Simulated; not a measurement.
# Tl4V2H7Pt, LDA: a self-consistent calculation at fixed positions

Program: an electronic-structure code (development build), plane waves with its own PAW datasets. The cell is a crystal's, with a point defect. It was generated, and needn't be a real material.

## Input

Lengths are in Å, energies in eV and positions fractional. Keys for the starting density, mixing and convergence are left out.

```yaml
crystal:
  lattice:
    - [2.968498, 5.147883, 0.001893]
    - [-2.980713, 5.154936, 0.003176]
    - [-0.00167, 0.00381, 7.749698]
  atoms:
    - { symbol: Tl, position: [0.315343, 0.340852, 0.573636] }
    - { symbol: Tl, position: [0.660166, 0.690799, 0.424249] }
    - { symbol: Tl, position: [0.346181, 0.331463, 0.075243] }
    - { symbol: Tl, position: [0.686542, 0.661699, 0.907165] }
    - { symbol: V, position: [0.981681, 0.03748, 0.275671], spin: 2.0 }
    - { symbol: V, position: [0.033425, 0.989855, 0.737821], spin: 2.0 }
    - { symbol: H, position: [0.989645, 0.014696, 0.490649] }
    - { symbol: H, position: [0.159044, 0.695254, 0.801711] }
    - { symbol: H, position: [0.146602, 0.159108, 0.810507] }
    - { symbol: H, position: [0.68962, 0.170293, 0.783696] }
    - { symbol: H, position: [0.867802, 0.28768, 0.182379] }
    - { symbol: H, position: [0.343123, 0.830351, 0.222449] }
    - { symbol: H, position: [0.835378, 0.863415, 0.206385] }
    - { symbol: Pt, position: [0.406563, 0.53148, 0.319119] }
kpoints:
  mp_grid: { grid: [4, 4, 3], shift: [0.5, 0.5, 0.5] }
magnetization:
  spin_polarized: true
scf:
  occupations: { method: cold, width: 0.2979 }
hamiltonian:
  pseudopotentials: { kind: paw }
  xc: lda
basis:
  ecutwfc: 420
```

## Result

- Free energy: -62652.0547 eV per cell, -4475.1468 eV per atom (its zero depends on the PAW datasets)
- Energy extrapolated to zero smearing: -62652.0599 eV per cell
- Valence electrons: 103
- k-points at the start of the run: 24
- Spin: collinear
- Total spin moment of the cell: about -0.2 μB

Electrons near each atom are the smooth valence density's integral over a sphere (radii in Å: Tl 1.40, V 1.40, H 0.66, Pt 1.40). The spheres may overlap, only waves up to 11 Å⁻¹ are summed, and the values aren't ionic charges. The spin moments are the program's own, from other spheres that don't overlap.

| Atom | Electrons | Spin moment, μB |
|---|---|---|
| Tl 1 | 11.33 | 0.00 |
| Tl 2 | 11.50 | 0.00 |
| Tl 3 | 11.40 | 0.01 |
| Tl 4 | 11.12 | -0.03 |
| V 5 | 12.31 | 0.95 |
| V 6 | 12.20 | -1.11 |
| H 7 | 0.68 | 0.01 |
| H 8 | 0.68 | 0.00 |
| H 9 | 0.69 | 0.01 |
| H 10 | 0.60 | 0.01 |
| H 11 | 0.74 | 0.00 |
| H 12 | 0.65 | 0.00 |
| H 13 | 0.62 | -0.01 |
| Pt 14 | 17.52 | 0.01 |

Long-wave Fourier components of the smooth valence density, as its integral over the cell times exp(-iG·r), in electrons:

| h k l | d, Å | Re | Im |
|---|---|---|---|
| 0 0 1 | 7.750 | -9.84 | -14.0 |
| 0 1 0 | 5.157 | -10.6 | 1.51 |
| 1 1 0 | 5.151 | 15.8 | 3.92 |
| 1 0 0 | 5.147 | -8.11 | -8.93 |
| 0 1 1 | 4.295 | 2.40 | 8.92 |
| 1 1 1 | 4.292 | -1.82 | -13.7 |
| 0 1 -1 | 4.292 | 2.08 | -13.6 |
| 1 1 -1 | 4.288 | -12.0 | 11.2 |
| 1 0 1 | 4.288 | -1.06 | 15.7 |
| 1 0 -1 | 4.287 | 5.57 | -7.45 |
| 0 0 2 | 3.875 | -11.7 | 13.0 |
| 0 1 2 | 3.099 | -38.4 | -7.77 |
| 1 1 2 | 3.098 | -15.2 | 8.89 |
| 0 1 -2 | 3.097 | 4.87 | 5.37 |

This state isn't known to be the ground state.
